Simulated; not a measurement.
# Cu2O4Rb2, a composed functional: a self-consistent calculation at fixed positions

Program: an electronic-structure code (development build), plane waves with its own PAW datasets. The cell is a known structure type with other elements put in, at an estimated volume. It was generated, and needn't be a real material.

## Input

Lengths are in Å, energies in eV and positions fractional. Keys for the starting density, mixing and convergence are left out.

```yaml
crystal:
  lattice:
    - [5.250134, 0.0, 0.0]
    - [2.625067, -6.130185, 0.0]
    - [0.0, 0.0, -5.461346]
  atoms:
    - { symbol: Cu, position: [0.0, 0.0, 0.75] }
    - { symbol: Cu, position: [0.0, 0.0, 0.25] }
    - { symbol: O, position: [0.103, 0.794, 0.0] }
    - { symbol: O, position: [0.897, 0.206, 0.5] }
    - { symbol: O, position: [0.897, 0.206, 0.0] }
    - { symbol: O, position: [0.103, 0.794, 0.5] }
    - { symbol: Rb, position: [0.319, 0.362, 0.75] }
    - { symbol: Rb, position: [0.681, 0.638, 0.25] }
kpoints:
  mp_grid: { grid: [3, 2, 2], shift: [0, 0, 0] }
magnetization:
  spin_polarized: false
scf:
  occupations: { method: fermi_dirac }
hamiltonian:
  pseudopotentials: { kind: paw }
  xc: { preset: r2scan0, exx: 0.39 }
basis:
  ecutwfc: 500
```

## Result

The hybrid ran on the mesh above. Its free energy and density were then corrected to a 4×3×4 mesh, by adding the change that an r2SCAN run showed between the two meshes.

- Free energy: -22079.6744 eV per cell, -2759.9593 eV per atom (its zero depends on the PAW datasets)
- Valence electrons: 80
- k-points at the start of the run: 8
- Spin: not polarised

Electrons near each atom are the smooth valence density's integral over a sphere (radii in Å: Cu 1.40, O 0.95, Rb 1.40). The spheres may overlap, only waves up to 11 Å⁻¹ are summed, and the values aren't ionic charges.

| Atom | Electrons |
|---|---|
| Cu 1 | 19.62 |
| Cu 2 | 19.62 |
| O 3 | 5.65 |
| O 4 | 5.65 |
| O 5 | 5.65 |
| O 6 | 5.65 |
| Rb 7 | 7.46 |
| Rb 8 | 7.46 |

Long-wave Fourier components of the smooth valence density, as its integral over the cell times exp(-iG·r), in electrons:

| h k l | d, Å | Re | Im |
|---|---|---|---|
| 0 1 0 | 6.130 | 31.9 | 0.00 |
| 1 0 0 | 4.826 | 45.9 | 0.00 |
| 1 1 0 | 4.826 | 45.9 | 0.00 |
| 0 1 1 | 4.078 | 8.71 | 0.00 |
| 0 1 -1 | 4.078 | -8.71 | 0.00 |
| 1 0 1 | 3.616 | 9.34 | 0.00 |
| 1 0 -1 | 3.616 | -9.34 | 0.00 |
| 1 1 1 | 3.616 | -9.34 | 0.00 |
| 1 1 -1 | 3.616 | 9.34 | 0.00 |
| 1 2 0 | 3.225 | 31.4 | 0.00 |
| 1 -1 0 | 3.225 | 31.4 | 0.00 |
| 0 2 0 | 3.065 | 11.6 | 0.00 |
| 1 2 1 | 2.777 | 2.00 | 0.00 |
| 1 2 -1 | 2.777 | -2.00 | 0.00 |

This state isn't known to be the ground state.
